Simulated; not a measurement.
# As2F6, a composed functional: a self-consistent calculation at fixed positions

Program: an electronic-structure code (development build), plane waves with its own PAW datasets. The cell is a known structure type with other elements put in, at an estimated volume. It was generated, and needn't be a real material.

## Input

Lengths are in Å, energies in eV and positions fractional. Keys for the starting density, mixing and convergence are left out.

```yaml
crystal:
  lattice:
    - [2.346536, 3.536396, 0.0]
    - [2.346536, -3.536396, 0.0]
    - [0.0, 0.0, -6.883172]
  atoms:
    - { symbol: As, position: [0.2138, 0.7862, 0.75] }
    - { symbol: As, position: [0.7862, 0.2138, 0.25] }
    - { symbol: F, position: [0.6004, 0.7056, 0.75] }
    - { symbol: F, position: [0.7056, 0.6004, 0.25] }
    - { symbol: F, position: [0.0338, 0.4458, 0.9315] }
    - { symbol: F, position: [0.0338, 0.4458, 0.5685] }
    - { symbol: F, position: [0.4458, 0.0338, 0.0685] }
    - { symbol: F, position: [0.4458, 0.0338, 0.4315] }
kpoints:
  mp_grid: { grid: [5, 5, 3], shift: [0.0, 0.0, 0.5] }
magnetization:
  spin_polarized: false
scf:
  occupations: { method: fermi_dirac }
  lower_state_search: "off"
hamiltonian:
  pseudopotentials: { kind: paw }
  xc: { exchange: rpbe, correlation: lda }
basis:
  ecutwfc: 420
```

## Result

- Free energy: -14716.4941 eV per cell, -1839.5618 eV per atom (its zero depends on the PAW datasets)
- Energy extrapolated to zero smearing: -14716.4941 eV per cell
- Valence electrons: 72
- k-points at the start of the run: 18
- Spin: not polarised

Electrons near each atom are the smooth valence density's integral over a sphere (radii in Å: As 1.40, F 0.96). The spheres may overlap, only waves up to 11 Å⁻¹ are summed, and the values aren't ionic charges.

| Atom | Electrons |
|---|---|
| As 1 | 14.56 |
| As 2 | 14.56 |
| F 3 | 6.76 |
| F 4 | 6.76 |
| F 5 | 6.75 |
| F 6 | 6.75 |
| F 7 | 6.75 |
| F 8 | 6.75 |

Long-wave Fourier components of the smooth valence density, as the integral over the cell of the density times exp(-iG·r), in electrons:

| h k l | d, Å | Re | Im |
|---|---|---|---|
| 0 1 0 | 3.910 | -1.06 | 2.72 |
| 1 0 0 | 3.910 | -1.06 | 2.72 |
| 1 -1 0 | 3.536 | -29.8 | 0.00 |
| 0 0 2 | 3.442 | -17.6 | 0.00 |
| 0 1 1 | 3.400 | -22.0 | -6.12 |
| 0 1 -1 | 3.400 | 22.0 | 6.12 |
| 1 0 1 | 3.400 | 22.0 | 6.12 |
| 1 0 -1 | 3.400 | -22.0 | -6.12 |
| 1 -1 1 | 3.146 | -2.79 | 0.00 |
| 1 -1 -1 | 3.146 | 2.79 | 0.00 |
| 0 1 2 | 2.583 | 1.40 | -11.2 |
| 0 1 -2 | 2.583 | 1.40 | -11.2 |
| 1 0 2 | 2.583 | 1.40 | -11.2 |
| 1 0 -2 | 2.583 | 1.40 | -11.2 |

This state isn't known to be the ground state.
